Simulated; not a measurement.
# Fe2K2S4, PBE: a self-consistent calculation at fixed positions

Program: an electronic-structure code (development build), plane waves with its own PAW datasets. The cell is a slab in vacuum. It was generated, and needn't be a real material.

## Input

Lengths are in Å, energies in eV and positions fractional. Keys for the starting density, mixing and convergence are left out.

```yaml
crystal:
  lattice:
    - [7.513878, 0.0, 0.0]
    - [-1.077758, -3.78915, 0.0]
    - [0.0, 0.0, 22.92040724]
  atoms:
    - { symbol: Fe, position: [0.495899, 0.150347, 0.42901852] }
    - { symbol: Fe, position: [0.604947, 0.800951, 0.5848526] }
    - { symbol: K, position: [0.002568, 0.963459, 0.37084856] }
    - { symbol: K, position: [0.051261, 0.42542, 0.50400654] }
    - { symbol: S, position: [0.767106, 0.785066, 0.47094083] }
    - { symbol: S, position: [0.855391, 0.362131, 0.62915144] }
    - { symbol: S, position: [0.305582, 0.587435, 0.40176174] }
    - { symbol: S, position: [0.403792, 0.202246, 0.53351412] }
kpoints:
  mp_grid: { grid: [3, 5, 1], shift: [0.0, 0.5, 0.0] }
magnetization:
  spin_polarized: false
scf:
  occupations: { method: fermi_dirac, width: 0.0476 }
  lower_state_search: "off"
hamiltonian:
  pseudopotentials: { kind: paw }
  xc: pbe
efield:
  axis: 3
  dipole_correction: true
basis:
  ecutwfc: 420
```

## Result

- Free energy: -15641.5812 eV per cell, -1955.1977 eV per atom (its zero depends on the PAW datasets)
- Energy extrapolated to zero smearing: -15641.5048 eV per cell
- Valence electrons: 74
- k-points at the start of the run: 8
- Spin: not polarised

Electrons near each atom are the smooth valence density's integral over a sphere (radii in Å: Fe 1.40, K 1.40, S 1.32). The spheres may overlap, only waves up to 11 Å⁻¹ are summed, and the values aren't ionic charges.

| Atom | Electrons |
|---|---|
| Fe 1 | 15.08 |
| Fe 2 | 14.79 |
| K 3 | 7.87 |
| K 4 | 7.89 |
| S 5 | 5.11 |
| S 6 | 4.91 |
| S 7 | 5.23 |
| S 8 | 5.06 |

Long-wave Fourier components of the smooth valence density, as its integral over the cell times exp(-iG·r), in electrons:

| h k l | d, Å | Re | Im |
|---|---|---|---|
| 0 0 1 | 22.920 | -63.5 | -3.87 |
| 0 0 2 | 11.460 | 37.5 | 6.02 |
| 0 0 3 | 7.640 | -8.36 | -5.73 |
| 1 0 0 | 7.227 | -13.8 | 7.49 |
| 1 0 1 | 6.893 | 4.40 | -8.34 |
| 1 0 -1 | 6.893 | 22.8 | -3.51 |
| 1 0 2 | 6.113 | 1.83 | 4.95 |
| 1 0 -2 | 6.113 | -25.4 | -0.77 |
| 0 0 4 | 5.730 | -12.4 | 3.70 |
| 1 0 3 | 5.250 | -5.55 | 1.39 |
| 1 0 -3 | 5.250 | 17.3 | 2.71 |
| 0 0 5 | 4.584 | 19.9 | -1.58 |
| 1 0 4 | 4.490 | 9.27 | -7.95 |
| 1 0 -4 | 4.490 | 0.18 | -1.70 |

This state isn't known to be the ground state.
